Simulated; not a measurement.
# Ba2Ag3O4Br2, LDA: a self-consistent calculation at fixed positions

Program: an electronic-structure code (development build), plane waves with its own PAW datasets. The cell is a known structure type with other elements put in, then strained and with its atoms displaced. It was generated, and needn't be a real material.

## Input

Lengths are in Å, energies in eV and positions fractional. Keys for the starting density, mixing and convergence are left out.

```yaml
crystal:
  lattice:
    - [-0.031038, 5.771729, 0.060963]
    - [5.831165, -0.031038, 0.082179]
    - [2.797224, 2.794057, -7.13533]
  atoms:
    - { symbol: Ba, position: [0.400671, 0.403578, 0.265641] }
    - { symbol: Ba, position: [0.656795, 0.644787, 0.722366] }
    - { symbol: Ag, position: [0.505231, 0.989962, 0.989867] }
    - { symbol: Ag, position: [0.996597, 0.51795, 0.996038] }
    - { symbol: Ag, position: [0.993046, 0.017933, 0.008256] }
    - { symbol: O, position: [0.279741, 0.269034, 0.972411] }
    - { symbol: O, position: [0.209356, 0.72745, 0.023241] }
    - { symbol: O, position: [0.760283, 0.75498, 0.977482] }
    - { symbol: O, position: [0.774199, 0.27732, 0.979234] }
    - { symbol: Br, position: [0.757359, 0.263349, 0.509016] }
    - { symbol: Br, position: [0.244191, 0.735237, 0.518843] }
kpoints:
  mp_grid: { grid: [4, 4, 3], shift: [0.5, 0.0, 0.0] }
magnetization:
  spin_polarized: false
scf:
  occupations: { method: gaussian, width: 0.2801 }
  lower_state_search: "off"
hamiltonian:
  pseudopotentials: { kind: paw }
  xc: lda
basis:
  ecutwfc: 420
```

## Result

- Free energy: -41544.0280 eV per cell, -3776.7298 eV per atom (its zero depends on the PAW datasets)
- Energy extrapolated to zero smearing: -41543.9674 eV per cell
- Valence electrons: 115
- k-points at the start of the run: 24
- Spin: not polarised

Electrons near each atom are the smooth valence density's integral over a sphere (radii in Å: Ba 1.40, Ag 1.40, O 0.95, Br 1.40). The spheres may overlap, only waves up to 11 Å⁻¹ are summed, and the values aren't ionic charges.

| Atom | Electrons |
|---|---|
| Ba 1 | 7.34 |
| Ba 2 | 7.37 |
| Ag 3 | 18.31 |
| Ag 4 | 18.84 |
| Ag 5 | 18.37 |
| O 6 | 5.56 |
| O 7 | 5.68 |
| O 8 | 5.67 |
| O 9 | 5.65 |
| Br 10 | 6.08 |
| Br 11 | 6.09 |

Long-wave Fourier components of the smooth valence density, as its integral over the cell times exp(-iG·r), in electrons:

| h k l | d, Å | Re | Im |
|---|---|---|---|
| 0 0 1 | 7.204 | 61.0 | 3.40 |
| 0 1 0 | 5.458 | 3.44 | 2.59 |
| 1 0 0 | 5.397 | 9.11 | 3.49 |
| 0 1 1 | 5.351 | 8.45 | 1.61 |
| 1 0 1 | 5.318 | 8.12 | 1.29 |
| 1 -1 0 | 4.124 | -13.2 | 0.33 |
| 1 1 1 | 4.078 | -13.9 | -3.79 |
| 0 1 -1 | 3.760 | 19.3 | -0.07 |
| 1 0 -1 | 3.731 | 23.7 | 1.42 |
| 0 1 2 | 3.656 | 22.7 | -0.12 |
| 1 0 2 | 3.653 | 20.8 | -2.06 |
| 1 1 0 | 3.603 | -6.66 | 2.15 |
| 0 0 2 | 3.602 | 59.4 | 1.88 |
| 1 -1 1 | 3.587 | -7.10 | -0.49 |

This state isn't known to be the ground state.
